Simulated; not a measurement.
# Se8As4, a composed functional: a self-consistent calculation at fixed positions

Program: an electronic-structure code (development build), plane waves with its own PAW datasets. The cell is a known structure type with other elements put in, at an estimated volume. It was generated, and needn't be a real material.

## Input

Lengths are in Å, energies in eV and positions fractional. Keys for the starting density, mixing and convergence are left out.

```yaml
crystal:
  lattice:
    - [6.972006, 0.0, 0.0]
    - [-1.76403, 6.615767, 0.0]
    - [-0.221176, -3.545512, 5.989953]
  atoms:
    - { symbol: Se, position: [0.7089, 0.4893, 0.1221] }
    - { symbol: Se, position: [0.2911, 0.5107, 0.8779] }
    - { symbol: Se, position: [0.2228, 0.4875, 0.36] }
    - { symbol: Se, position: [0.7772, 0.5125, 0.64] }
    - { symbol: As, position: [0.4937, 0.3038, 0.302] }
    - { symbol: As, position: [0.5063, 0.6962, 0.698] }
    - { symbol: Se, position: [0.222, 0.983, 0.362] }
    - { symbol: Se, position: [0.778, 0.017, 0.638] }
    - { symbol: As, position: [0.4943, 0.7474, 0.3027] }
    - { symbol: As, position: [0.5057, 0.2526, 0.6973] }
    - { symbol: Se, position: [0.7089, 0.9893, 0.1221] }
    - { symbol: Se, position: [0.2911, 0.0107, 0.8779] }
kpoints:
  mp_grid: { grid: [3, 3, 3], shift: [0.5, 0.0, 0.5] }
magnetization:
  spin_polarized: false
scf:
  occupations: { method: fermi_dirac, width: 0.0425 }
  lower_state_search: "off"
hamiltonian:
  pseudopotentials: { kind: paw }
  xc: { exchange: r2scan, correlation: pbesol }
basis:
  ecutwfc: 500
```

## Result

- Free energy: -63347.8890 eV per cell, -5278.9908 eV per atom (its zero depends on the PAW datasets)
- Energy extrapolated to zero smearing: -63347.8684 eV per cell
- Valence electrons: 188
- k-points at the start of the run: 14
- Spin: not polarised

Electrons near each atom are the smooth valence density's integral over a sphere (radii in Å: Se 1.40, As 1.40). The spheres may overlap, only waves up to 11 Å⁻¹ are summed, and the values aren't ionic charges.

| Atom | Electrons |
|---|---|
| Se 1 | 15.02 |
| Se 2 | 15.02 |
| Se 3 | 15.07 |
| Se 4 | 15.07 |
| As 5 | 14.12 |
| As 6 | 14.12 |
| Se 7 | 14.91 |
| Se 8 | 14.91 |
| As 9 | 14.09 |
| As 10 | 14.09 |
| Se 11 | 14.88 |
| Se 12 | 14.88 |

Long-wave Fourier components of the smooth valence density, as its integral over the cell times exp(-iG·r), in electrons:

| h k l | d, Å | Re | Im |
|---|---|---|---|
| 1 0 0 | 6.620 | -58.7 | 0.00 |
| 0 0 1 | 5.990 | -12.5 | 0.00 |
| 0 1 -1 | 5.887 | 0.77 | 0.00 |
| 0 1 0 | 5.693 | -8.88 | 0.00 |
| 1 -1 0 | 5.191 | 8.28 | 0.00 |
| 1 0 -1 | 4.917 | 6.27 | 0.00 |
| 1 -1 1 | 4.744 | -0.60 | 0.00 |
| 1 1 -1 | 4.120 | -2.66 | 0.00 |
| 1 0 1 | 4.082 | -5.81 | 0.00 |
| 1 1 0 | 3.773 | 8.60 | 0.00 |
| 0 1 -2 | 3.480 | 8.16 | 0.00 |
| 1 -1 -1 | 3.419 | -3.60 | 0.00 |
| 0 1 1 | 3.360 | 3.79 | 0.00 |
| 2 -1 0 | 3.352 | -7.45 | 0.00 |

This state isn't known to be the ground state.
